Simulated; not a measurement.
# NiF6Pd, r2SCAN: a self-consistent calculation at fixed positions

Program: an electronic-structure code (development build), plane waves with its own PAW datasets. The cell is a known structure type with other elements put in, at an estimated volume. It was generated, and needn't be a real material.

## Input

Lengths are in Å, energies in eV and positions fractional. Keys for the starting density, mixing and convergence are left out.

```yaml
crystal:
  lattice:
    - [4.970485, 0.0, 0.0]
    - [-2.485243, 4.304571, 0.0]
    - [-2.485243, 1.434857, 4.597447]
  atoms:
    - { symbol: Ni, position: [0.5, 0.5, 0.5] }
    - { symbol: F, position: [0.242, 0.118, 0.751] }
    - { symbol: F, position: [0.882, 0.373, 0.751] }
    - { symbol: F, position: [0.627, 0.758, 0.751] }
    - { symbol: F, position: [0.758, 0.882, 0.249] }
    - { symbol: F, position: [0.118, 0.627, 0.249] }
    - { symbol: F, position: [0.373, 0.242, 0.249] }
    - { symbol: Pd, position: [0.0, 0.0, 0.0] }
kpoints:
  mp_grid: { grid: [5, 5, 4], shift: [0.0, 0.0, 0.5] }
magnetization:
  spin_polarized: false
scf:
  occupations: { method: cold, width: 0.1837 }
  lower_state_search: "off"
hamiltonian:
  pseudopotentials: { kind: paw }
  xc: r2scan
basis:
  ecutwfc: 500
```

## Result

- Free energy: -17684.8343 eV per cell, -2210.6043 eV per atom (its zero depends on the PAW datasets)
- Energy extrapolated to zero smearing: -17684.8294 eV per cell
- Valence electrons: 78
- k-points at the start of the run: 50
- Spin: not polarised

Electrons near each atom are the smooth valence density's integral over a sphere (radii in Å: Ni 1.38, F 0.96, Pd 1.40). The spheres may overlap, only waves up to 11 Å⁻¹ are summed, and the values aren't ionic charges.

| Atom | Electrons |
|---|---|
| Ni 1 | 17.70 |
| F 2 | 6.73 |
| F 3 | 6.73 |
| F 4 | 6.73 |
| F 5 | 6.73 |
| F 6 | 6.73 |
| F 7 | 6.73 |
| Pd 8 | 18.07 |

Long-wave Fourier components of the smooth valence density, as its integral over the cell times exp(-iG·r), in electrons:

| h k l | d, Å | Re | Im |
|---|---|---|---|
| 0 0 1 | 4.597 | -0.86 | 0.00 |
| 0 1 0 | 4.109 | -0.21 | 0.00 |
| 1 -1 -1 | 4.109 | -0.21 | 0.00 |
| 1 0 0 | 4.109 | -0.21 | 0.00 |
| 0 1 1 | 3.652 | 31.8 | 0.00 |
| 1 -1 0 | 3.652 | 31.8 | 0.00 |
| 1 0 -1 | 3.652 | 31.8 | 0.00 |
| 0 1 -1 | 2.691 | 19.0 | 0.00 |
| 1 -1 -2 | 2.691 | 19.0 | 0.00 |
| 1 0 1 | 2.691 | 19.0 | 0.00 |
| 1 1 0 | 2.485 | 8.08 | 0.00 |
| 1 -2 -1 | 2.485 | 8.08 | 0.00 |
| 2 -1 -1 | 2.485 | 8.08 | 0.00 |
| 1 0 -2 | 2.322 | -3.47 | 0.00 |

This state isn't known to be the ground state.
